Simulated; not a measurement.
# Tl6Hg3Ge3Se12, r2SCAN: a self-consistent calculation at fixed positions

Program: an electronic-structure code (development build), plane waves with its own PAW datasets. The cell is a slab in vacuum. It was generated, and needn't be a real material.

## Input

Lengths are in Å, energies in eV and positions fractional. Keys for the starting density, mixing and convergence are left out.

```yaml
crystal:
  lattice:
    - [6.745395, 0.0, 0.0]
    - [-3.188092, -5.940205, 0.0]
    - [0.0, 0.0, 25.446917]
  atoms:
    - { symbol: Tl, position: [0.66236, 0.22144, 0.151347] }
    - { symbol: Tl, position: [0.179951, 0.672235, 0.393462] }
    - { symbol: Tl, position: [0.639519, 0.150065, 0.610245] }
    - { symbol: Tl, position: [0.190948, 0.685005, 0.152834] }
    - { symbol: Tl, position: [0.635758, 0.128548, 0.3844] }
    - { symbol: Tl, position: [0.19277, 0.702655, 0.614438] }
    - { symbol: Hg, position: [0.400918, 0.379008, 0.031891] }
    - { symbol: Hg, position: [0.904179, 0.896117, 0.254079] }
    - { symbol: Hg, position: [0.419021, 0.432334, 0.492773] }
    - { symbol: Ge, position: [0.886047, 0.909942, 0.038333] }
    - { symbol: Ge, position: [0.415053, 0.400648, 0.274945] }
    - { symbol: Ge, position: [0.873883, 0.842457, 0.493599] }
    - { symbol: Se, position: [0.104882, 0.129354, 0.126351] }
    - { symbol: Se, position: [0.64101, 0.655671, 0.348698] }
    - { symbol: Se, position: [0.131646, 0.11665, 0.566455] }
    - { symbol: Se, position: [0.864648, 0.550407, 0.040704] }
    - { symbol: Se, position: [0.34568, 0.04357, 0.259719] }
    - { symbol: Se, position: [0.863801, 0.541158, 0.496451] }
    - { symbol: Se, position: [0.606579, 0.654416, 0.184906] }
    - { symbol: Se, position: [0.177512, 0.190861, 0.41249] }
    - { symbol: Se, position: [0.620982, 0.637505, 0.640573] }
    - { symbol: Se, position: [0.516218, 0.844976, 0.055154] }
    - { symbol: Se, position: [0.967069, 0.330837, 0.262331] }
    - { symbol: Se, position: [0.472283, 0.812712, 0.494974] }
kpoints:
  mp_grid: { grid: [3, 3, 1], shift: [0.0, 0.5, 0.0] }
magnetization:
  spin_polarized: false
scf:
  occupations: { method: fermi_dirac }
  lower_state_search: "off"
hamiltonian:
  pseudopotentials: { kind: paw }
  xc: r2scan
basis:
  ecutwfc: 500
```

## Result

- Free energy: -188881.9574 eV per cell, -7870.0816 eV per atom (its zero depends on the PAW datasets)
- Energy extrapolated to zero smearing: -188881.7694 eV per cell
- Valence electrons: 372
- k-points at the start of the run: 5
- Spin: not polarised

Electrons near each atom are the smooth valence density's integral over a sphere (radii in Å: Tl 1.40, Hg 1.40, Ge 1.40, Se 1.40). The spheres may overlap, only waves up to 11 Å⁻¹ are summed, and the values aren't ionic charges.

| Atom | Electrons |
|---|---|
| Tl 1 | 11.15 |
| Tl 2 | 11.18 |
| Tl 3 | 11.11 |
| Tl 4 | 11.15 |
| Tl 5 | 11.13 |
| Tl 6 | 11.14 |
| Hg 7 | 18.37 |
| Hg 8 | 18.53 |
| Hg 9 | 18.66 |
| Ge 10 | 12.79 |
| Ge 11 | 12.73 |
| Ge 12 | 13.17 |
| Se 13 | 14.79 |
| Se 14 | 14.88 |
| Se 15 | 14.86 |
| Se 16 | 14.93 |
| Se 17 | 15.07 |
| Se 18 | 15.39 |
| Se 19 | 14.90 |
| Se 20 | 14.86 |
| Se 21 | 14.72 |
| Se 22 | 14.95 |
| Se 23 | 14.81 |
| Se 24 | 15.05 |

Long-wave Fourier components of the smooth valence density, as its integral over the cell times exp(-iG·r), in electrons:

| h k l | d, Å | Re | Im |
|---|---|---|---|
| 0 0 1 | 25.447 | -61.5 | -134 |
| 0 0 2 | 12.723 | 54.8 | -66.2 |
| 0 0 3 | 8.482 | -3.82 | 0.72 |
| 0 0 4 | 6.362 | 35.3 | -35.2 |
| 1 0 0 | 5.944 | -21.9 | 7.01 |
| 0 1 0 | 5.940 | -11.1 | 21.9 |
| 1 0 1 | 5.788 | 5.84 | 7.23 |
| 1 0 -1 | 5.788 | 8.26 | 12.7 |
| 1 -1 0 | 5.787 | 69.7 | -2.23 |
| 0 1 1 | 5.785 | -2.31 | -13.3 |
| 0 1 -1 | 5.785 | 12.7 | -1.10 |
| 1 -1 1 | 5.643 | -5.17 | -26.3 |
| 1 -1 -1 | 5.643 | -8.22 | 27.2 |
| 1 0 2 | 5.385 | 0.77 | -0.87 |

This state isn't known to be the ground state.
